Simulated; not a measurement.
# I6Rb2Te, PBE: a self-consistent calculation at fixed positions

Program: an electronic-structure code (development build), plane waves with its own PAW datasets. The cell is a known structure type with other elements put in, then strained and with its atoms displaced. It was generated, and needn't be a real material.

## Input

Lengths are in Å, energies in eV and positions fractional. Keys for the starting density, mixing and convergence are left out.

```yaml
crystal:
  lattice:
    - [-0.091853, 5.954172, 5.980479]
    - [5.666848, -0.055556, 5.944182]
    - [5.527303, 5.778329, 0.08399]
  atoms:
    - { symbol: I, position: [0.747626, 0.210418, 0.286917] }
    - { symbol: I, position: [0.258932, 0.778687, 0.170994] }
    - { symbol: I, position: [0.217712, 0.754365, 0.774379] }
    - { symbol: I, position: [0.738502, 0.26584, 0.767234] }
    - { symbol: I, position: [0.210379, 0.253114, 0.748879] }
    - { symbol: I, position: [0.751502, 0.7174, 0.237429] }
    - { symbol: Rb, position: [0.22353, 0.28766, 0.191997] }
    - { symbol: Rb, position: [0.785787, 0.752497, 0.725651] }
    - { symbol: Te, position: [0.981933, 0.002865, 0.003234] }
kpoints:
  mp_grid: { grid: [3, 3, 3], shift: [0.5, 0.5, 0.5] }
magnetization:
  spin_polarized: false
scf:
  occupations: { method: fermi_dirac }
  lower_state_search: "off"
hamiltonian:
  pseudopotentials: { kind: paw }
  xc: pbe
basis:
  ecutwfc: 420
```

## Result

- Free energy: -58597.9152 eV per cell, -6510.8795 eV per atom (its zero depends on the PAW datasets)
- Energy extrapolated to zero smearing: -58597.9150 eV per cell
- Valence electrons: 136
- k-points at the start of the run: 14
- Spin: not polarised

Electrons near each atom are the smooth valence density's integral over a sphere (radii in Å: I 1.40, Rb 1.40, Te 1.40). The spheres may overlap, only waves up to 11 Å⁻¹ are summed, and the values aren't ionic charges.

| Atom | Electrons |
|---|---|
| I 1 | 15.13 |
| I 2 | 15.17 |
| I 3 | 15.17 |
| I 4 | 15.12 |
| I 5 | 15.11 |
| I 6 | 15.07 |
| Rb 7 | 7.43 |
| Rb 8 | 7.43 |
| Te 9 | 14.06 |

Long-wave Fourier components of the smooth valence density, as its integral over the cell times exp(-iG·r), in electrons:

| h k l | d, Å | Re | Im |
|---|---|---|---|
| 1 0 0 | 6.830 | 21.6 | 2.35 |
| 0 1 0 | 6.779 | 14.3 | -0.05 |
| 1 1 1 | 6.684 | 16.6 | 1.07 |
| 0 0 1 | 6.560 | 24.0 | 2.09 |
| 1 1 0 | 5.919 | 28.4 | -0.18 |
| 1 0 1 | 5.889 | 30.1 | -5.20 |
| 0 1 1 | 5.639 | 27.1 | 5.37 |
| 2 1 1 | 4.219 | -1.78 | -4.69 |
| 1 -1 0 | 4.158 | -3.06 | -0.47 |
| 0 1 -1 | 4.133 | -2.29 | 9.81 |
| 1 2 1 | 4.101 | -0.84 | -13.5 |
| 1 0 -1 | 4.065 | -3.63 | -15.3 |
| 1 1 2 | 3.994 | -0.79 | 10.2 |
| 2 0 1 | 3.597 | 11.8 | 1.95 |

This state isn't known to be the ground state.
